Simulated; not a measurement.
# ClLuO4Bi2, r2SCAN: a self-consistent calculation at fixed positions

Program: an electronic-structure code (development build), plane waves with its own PAW datasets. The cell matches entry 1526508 of the Crystallography Open Database, at 0.977 times its volume per atom.

## Input

Lengths are in Å, energies in eV and positions fractional. Keys for the starting density, mixing and convergence are left out.

```yaml
crystal:
  lattice:
    - [3.793115, 0.0, 0.0]
    - [0.0, 3.793115, 0.0]
    - [0.0, 0.0, 8.786311]
  atoms:
    - { symbol: Cl, position: [0.0, 0.0, 0.5] }
    - { symbol: Lu, position: [0.0, 0.0, 0.0] }
    - { symbol: O, position: [0.5, 0.0, 0.848] }
    - { symbol: O, position: [0.0, 0.5, 0.848] }
    - { symbol: O, position: [0.5, 0.0, 0.152] }
    - { symbol: O, position: [0.0, 0.5, 0.152] }
    - { symbol: Bi, position: [0.5, 0.5, 0.7193] }
    - { symbol: Bi, position: [0.5, 0.5, 0.2807] }
kpoints:
  mp_grid: { grid: [5, 5, 2], shift: [0.5, 0.5, 0.0] }
magnetization:
  spin_polarized: false
scf:
  occupations: { method: fermi_dirac }
  lower_state_search: "off"
hamiltonian:
  pseudopotentials: { kind: paw }
  xc: r2scan
basis:
  ecutwfc: 500
```

## Result

- Free energy: -42930.9129 eV per cell, -5366.3641 eV per atom (its zero depends on the PAW datasets)
- Energy extrapolated to zero smearing: -42930.9129 eV per cell
- Valence electrons: 86
- k-points at the start of the run: 12
- Spin: not polarised

Electrons near each atom are the smooth valence density's integral over a sphere (radii in Å: Cl 1.28, Lu 1.40, O 0.95, Bi 1.40). The spheres may overlap, only waves up to 11 Å⁻¹ are summed, and the values aren't ionic charges.

| Atom | Electrons |
|---|---|
| Cl 1 | 6.22 |
| Lu 2 | 22.99 |
| O 3 | 5.77 |
| O 4 | 5.77 |
| O 5 | 5.77 |
| O 6 | 5.77 |
| Bi 7 | 12.76 |
| Bi 8 | 12.76 |

Long-wave Fourier components of the smooth valence density, as its integral over the cell times exp(-iG·r), in electrons:

| h k l | d, Å | Re | Im |
|---|---|---|---|
| 0 0 1 | 8.786 | 25.4 | 0.00 |
| 0 0 2 | 4.393 | -1.18 | 0.00 |
| 0 1 0 | 3.793 | 4.77 | 0.00 |
| 1 0 0 | 3.793 | 4.77 | 0.00 |
| 0 1 1 | 3.482 | 18.0 | 0.00 |
| 0 1 -1 | 3.482 | 18.0 | 0.00 |
| 1 0 1 | 3.482 | 18.0 | 0.00 |
| 1 0 -1 | 3.482 | 18.0 | 0.00 |
| 0 0 3 | 2.929 | 4.76 | 0.00 |
| 0 1 2 | 2.871 | 33.9 | 0.00 |
| 0 1 -2 | 2.871 | 33.9 | 0.00 |
| 1 0 2 | 2.871 | 33.9 | 0.00 |
| 1 0 -2 | 2.871 | 33.9 | 0.00 |
| 1 1 0 | 2.682 | 16.0 | 0.00 |

This state isn't known to be the ground state.
